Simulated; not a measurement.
# Pt2Sn2Y2, r2SCAN: a self-consistent calculation at fixed positions

Program: an electronic-structure code (development build), plane waves with its own PAW datasets. The cell is a known structure type with other elements put in, then strained and with its atoms displaced. It was generated, and needn't be a real material.

## Input

Lengths are in Å, energies in eV and positions fractional. Keys for the starting density, mixing and convergence are left out.

```yaml
crystal:
  lattice:
    - [-2.238323, 3.55848, 3.87706]
    - [4.484766, 0.007465, -0.002114]
    - [2.250092, 3.556864, -3.868768]
  atoms:
    - { symbol: Pt, position: [0.889932, 0.695471, 0.53527] }
    - { symbol: Pt, position: [0.459562, 0.668611, 0.098794] }
    - { symbol: Sn, position: [0.304812, 0.989642, 0.28554] }
    - { symbol: Sn, position: [0.712328, 0.989859, 0.68286] }
    - { symbol: "Y", position: [0.30288, 0.316877, 0.685234] }
    - { symbol: "Y", position: [0.887694, 0.377083, 0.113273] }
kpoints:
  mp_grid: { grid: [4, 5, 4], shift: [0.5, 0.0, 0.5] }
magnetization:
  spin_polarized: false
scf:
  occupations: { method: fermi_dirac }
  lower_state_search: "off"
hamiltonian:
  pseudopotentials: { kind: paw }
  xc: r2scan
basis:
  ecutwfc: 500
```

## Result

- Free energy: -44876.3658 eV per cell, -7479.3943 eV per atom (its zero depends on the PAW datasets)
- Energy extrapolated to zero smearing: -44876.3252 eV per cell
- Valence electrons: 86
- k-points at the start of the run: 40
- Spin: not polarised

Electrons near each atom are the smooth valence density's integral over a sphere (radii in Å: Pt 1.40, Sn 1.40, Y 1.40). The spheres may overlap, only waves up to 11 Å⁻¹ are summed, and the values aren't ionic charges.

| Atom | Electrons |
|---|---|
| Pt 1 | 17.25 |
| Pt 2 | 17.19 |
| Sn 3 | 12.66 |
| Sn 4 | 12.72 |
| Y 5 | 8.91 |
| Y 6 | 8.86 |

Long-wave Fourier components of the smooth valence density, as the integral over the cell of the density times exp(-iG·r), in electrons:

| h k l | d, Å | Re | Im |
|---|---|---|---|
| 1 0 0 | 5.245 | -5.98 | 3.73 |
| 0 0 1 | 5.233 | -6.71 | -3.99 |
| 1 -1 -1 | 3.882 | -0.12 | 8.90 |
| 0 1 0 | 3.879 | 1.18 | 14.5 |
| 1 0 -1 | 3.872 | -1.07 | -12.5 |
| 0 1 1 | 3.800 | -3.13 | -1.49 |
| 1 -1 0 | 3.788 | 2.21 | 2.05 |
| 1 0 1 | 3.558 | -25.8 | -1.46 |
| 1 1 0 | 2.712 | -9.61 | -3.49 |
| 1 -1 -2 | 2.711 | -10.5 | -1.23 |
| 2 -1 -1 | 2.711 | -12.0 | -5.67 |
| 0 1 -1 | 2.705 | -11.8 | -5.12 |
| 1 1 1 | 2.627 | -8.21 | -24.4 |
| 0 1 2 | 2.625 | -9.06 | 20.2 |

This state isn't known to be the ground state.
